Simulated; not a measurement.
# PPr, r2SCAN: a self-consistent calculation at fixed positions

Program: an electronic-structure code (development build), plane waves with its own PAW datasets. The cell matches entry 1538907 of the Crystallography Open Database, at 0.988 times its volume per atom.

## Input

Lengths are in Å, energies in eV and positions fractional. Keys for the starting density, mixing and convergence are left out.

```yaml
crystal:
  lattice:
    - [0.0, 2.945704, 2.945704]
    - [2.945704, 0.0, 2.945704]
    - [2.945704, 2.945704, 0.0]
  atoms:
    - { symbol: P, position: [0.0, 0.0, 0.0] }
    - { symbol: Pr, position: [0.5, 0.5, 0.5] }
kpoints:
  mp_grid: { grid: [5, 5, 5], shift: [0.0, 0.0, 0.0] }
magnetization:
  spin_polarized: false
scf:
  occupations: { method: fermi_dirac }
hamiltonian:
  pseudopotentials: { kind: paw }
  xc: r2scan
basis:
  ecutwfc: 500
```

## Result

- Free energy: -7710.0465 eV per cell, -3855.0232 eV per atom (its zero depends on the PAW datasets)
- Energy extrapolated to zero smearing: -7709.8872 eV per cell
- Valence electrons: 18
- k-points at the start of the run: 63 (the crystal's symmetry wasn't imposed)
- Spin: not polarised

Electrons near each atom are the smooth valence density's integral over a sphere (radii in Å: P 1.39, Pr 1.40). The spheres may overlap, only waves up to 11 Å⁻¹ are summed, and the values aren't ionic charges.

| Atom | Electrons |
|---|---|
| P 1 | 4.59 |
| Pr 2 | 10.35 |

Long-wave Fourier components of the smooth valence density, as its integral over the cell times exp(-iG·r), in electrons:

| h k l | d, Å | Re | Im |
|---|---|---|---|
| 0 0 1 | 3.401 | -4.16 | 0.00 |
| 0 1 0 | 3.401 | -4.16 | 0.00 |
| 1 0 0 | 3.401 | -4.17 | 0.00 |
| 1 1 1 | 3.401 | -4.16 | 0.00 |
| 0 1 1 | 2.946 | 7.16 | 0.00 |
| 1 0 1 | 2.946 | 7.16 | 0.00 |
| 1 1 0 | 2.946 | 7.16 | 0.00 |
| 0 1 -1 | 2.083 | 3.09 | 0.00 |
| 1 0 -1 | 2.083 | 3.09 | 0.00 |
| 1 1 2 | 2.083 | 3.09 | 0.00 |
| 1 2 1 | 2.083 | 3.09 | 0.00 |
| 1 -1 0 | 2.083 | 3.09 | 0.00 |
| 2 1 1 | 2.083 | 3.09 | 0.00 |
| 0 1 2 | 1.776 | -1.62 | 0.00 |

This state isn't known to be the ground state.
